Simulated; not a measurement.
# Os3Tb3Ga9, LDA +U: a self-consistent calculation at fixed positions

Program: an electronic-structure code (development build), plane waves with its own PAW datasets. The cell is strained, with displaced atoms. It was generated, and needn't be a real material.

## Input

Lengths are in Å, energies in eV and positions fractional. Keys for the starting density, mixing and convergence are left out.

```yaml
crystal:
  lattice:
    - [6.450098, 0.029787, 0.241561]
    - [0.029787, 6.674284, -0.151969]
    - [0.241561, -0.151969, 6.492652]
  atoms:
    - { symbol: Os, position: [0.992916, 0.484285, 0.503613] }
    - { symbol: Os, position: [0.468403, 0.017992, 0.493859] }
    - { symbol: Os, position: [0.525984, 0.516044, 0.995012] }
    - { symbol: Tb, position: [0.501519, 0.995915, 0.985236] }
    - { symbol: Tb, position: [0.036347, 0.478727, 0.016014] }
    - { symbol: Tb, position: [0.975608, 0.019805, 0.539112] }
    - { symbol: Ga, position: [0.985738, 0.013755, 0.990484] }
    - { symbol: Ga, position: [0.276386, 0.287347, 0.303358] }
    - { symbol: Ga, position: [0.733242, 0.284181, 0.279537] }
    - { symbol: Ga, position: [0.71118, 0.721988, 0.296412] }
    - { symbol: Ga, position: [0.285934, 0.690725, 0.305546] }
    - { symbol: Ga, position: [0.298151, 0.718271, 0.719333] }
    - { symbol: Ga, position: [0.669541, 0.726222, 0.704222] }
    - { symbol: Ga, position: [0.717335, 0.264368, 0.712708] }
    - { symbol: Ga, position: [0.295508, 0.290173, 0.71112] }
kpoints:
  mp_grid: { grid: [3, 3, 3], shift: [0.5, 0.5, 0.0] }
magnetization:
  spin_polarized: false
scf:
  occupations: { method: fermi_dirac }
hamiltonian:
  pseudopotentials: { kind: paw }
  xc: lda
  hubbard:
    projectors: all-electron-ortho-atomic
    sites: [{ species: Tb, l: f, u_eff: 7.05 }]
basis:
  ecutwfc: 420
```

## Result

- Free energy: -95900.6628 eV per cell, -6393.3775 eV per atom (its zero depends on the PAW datasets)
- Energy extrapolated to zero smearing: -95900.4985 eV per cell
- Valence electrons: 222
- k-points at the start of the run: 14
- Spin: not polarised

Electrons near each atom are the smooth valence density's integral over a sphere (radii in Å: Os 1.40, Tb 1.40, Ga 1.40). The spheres may overlap, only waves up to 11 Å⁻¹ are summed, and the values aren't ionic charges.

| Atom | Electrons |
|---|---|
| Os 1 | 14.79 |
| Os 2 | 14.85 |
| Os 3 | 14.77 |
| Tb 4 | 16.87 |
| Tb 5 | 16.86 |
| Tb 6 | 16.94 |
| Ga 7 | 11.87 |
| Ga 8 | 12.31 |
| Ga 9 | 12.12 |
| Ga 10 | 12.13 |
| Ga 11 | 12.20 |
| Ga 12 | 12.22 |
| Ga 13 | 12.34 |
| Ga 14 | 12.35 |
| Ga 15 | 12.34 |

Eigenvalues of the Hubbard occupation matrices (for one spin):

- Tb 4 4f: 0.01 0.01 0.09 1.00 1.00 1.00 1.00
- Tb 5 4f: 0.02 0.02 0.07 1.00 1.00 1.00 1.00
- Tb 6 4f: 0.02 0.02 0.06 1.00 1.00 1.00 1.00

Long-wave Fourier components of the smooth valence density, as its integral over the cell times exp(-iG·r), in electrons:

| h k l | d, Å | Re | Im |
|---|---|---|---|
| 0 1 0 | 6.669 | -5.34 | -6.88 |
| 0 0 1 | 6.474 | -10.0 | 5.57 |
| 1 0 0 | 6.436 | -9.49 | -0.53 |
| 0 1 -1 | 4.757 | -10.6 | -6.96 |
| 1 0 1 | 4.745 | -10.6 | -3.05 |
| 1 1 0 | 4.658 | -11.5 | -5.23 |
| 1 -1 0 | 4.604 | -12.2 | 17.6 |
| 0 1 1 | 4.540 | -11.2 | 11.0 |
| 1 0 -1 | 4.402 | -10.7 | 4.89 |
| 1 -1 1 | 3.914 | -0.52 | 5.92 |
| 1 1 1 | 3.821 | 4.79 | 6.84 |
| 1 1 -1 | 3.743 | 2.76 | -6.03 |
| 1 -1 -1 | 3.609 | 3.52 | -0.57 |
| 0 2 0 | 3.334 | 6.21 | -4.77 |

This state isn't known to be the ground state.
